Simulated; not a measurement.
# Y8Si6, a composed functional: a self-consistent calculation at fixed positions

Program: an electronic-structure code (development build), plane waves with its own PAW datasets. The cell is a known structure type with other elements put in, then strained and with its atoms displaced. It was generated, and needn't be a real material.

## Input

Lengths are in Å, energies in eV and positions fractional. Keys for the starting density, mixing and convergence are left out.

```yaml
crystal:
  lattice:
    - [-4.04637, 4.105173, 4.005704]
    - [4.102942, -4.112999, 4.0701]
    - [4.138765, 4.205394, -4.013529]
  atoms:
    - { symbol: "Y", position: [0.130918, 0.135908, 0.133431] }
    - { symbol: "Y", position: [0.85891, 0.527324, 0.018451] }
    - { symbol: "Y", position: [0.496628, 0.014205, 0.354379] }
    - { symbol: "Y", position: [0.009383, 0.853669, 0.483104] }
    - { symbol: "Y", position: [0.367504, 0.518723, 0.015048] }
    - { symbol: "Y", position: [0.652248, 0.640422, 0.652327] }
    - { symbol: "Y", position: [0.996243, 0.344835, 0.501703] }
    - { symbol: "Y", position: [0.482329, 0.98447, 0.843565] }
    - { symbol: Si, position: [0.264715, 0.640455, 0.389453] }
    - { symbol: Si, position: [0.370964, 0.245307, 0.628927] }
    - { symbol: Si, position: [0.750979, 0.881936, 0.135278] }
    - { symbol: Si, position: [0.12984, 0.748907, 0.879153] }
    - { symbol: Si, position: [0.624632, 0.372279, 0.251462] }
    - { symbol: Si, position: [0.892392, 0.148226, 0.755593] }
kpoints:
  mp_grid: { grid: [3, 3, 3], shift: [0.0, 0.0, 0.0] }
magnetization:
  spin_polarized: false
scf:
  occupations: { method: fermi_dirac, width: 0.0241 }
  lower_state_search: "off"
hamiltonian:
  pseudopotentials: { kind: paw }
  xc: { exchange: pbe, correlation: lyp }
basis:
  ecutwfc: 420
```

## Result

- Free energy: -34603.8481 eV per cell, -2471.7034 eV per atom (its zero depends on the PAW datasets)
- Energy extrapolated to zero smearing: -34603.8453 eV per cell
- Valence electrons: 112
- k-points at the start of the run: 14
- Spin: not polarised

Electrons near each atom are the smooth valence density's integral over a sphere (radii in Å: Y 1.40, Si 1.40). The spheres may overlap, only waves up to 11 Å⁻¹ are summed, and the values aren't ionic charges.

| Atom | Electrons |
|---|---|
| Y 1 | 9.15 |
| Y 2 | 9.17 |
| Y 3 | 9.18 |
| Y 4 | 9.21 |
| Y 5 | 9.17 |
| Y 6 | 9.12 |
| Y 7 | 9.16 |
| Y 8 | 9.16 |
| Si 9 | 3.65 |
| Si 10 | 3.68 |
| Si 11 | 3.77 |
| Si 12 | 3.70 |
| Si 13 | 3.64 |
| Si 14 | 3.56 |

Long-wave Fourier components of the smooth valence density, as its integral over the cell times exp(-iG·r), in electrons:

| h k l | d, Å | Re | Im |
|---|---|---|---|
| 0 0 1 | 5.917 | 0.14 | -1.64 |
| 0 1 0 | 5.808 | 0.79 | 2.26 |
| 0 1 -1 | 5.797 | -0.80 | 3.02 |
| 1 -1 0 | 5.786 | 0.28 | -1.97 |
| 1 0 0 | 5.785 | 0.53 | -0.79 |
| 1 0 -1 | 5.728 | -1.00 | 1.21 |
| 1 -1 1 | 4.154 | 1.03 | 0.11 |
| 1 -1 -1 | 4.120 | 2.69 | 1.00 |
| 1 1 -1 | 4.038 | -2.73 | 0.72 |
| 1 0 1 | 3.402 | -10.2 | -7.63 |
| 0 1 1 | 3.397 | -11.5 | -4.19 |
| 0 1 -2 | 3.391 | -10.4 | -9.22 |
| 1 0 -2 | 3.367 | 11.8 | 5.37 |
| 1 -2 1 | 3.357 | 10.5 | 7.38 |

This state isn't known to be the ground state.
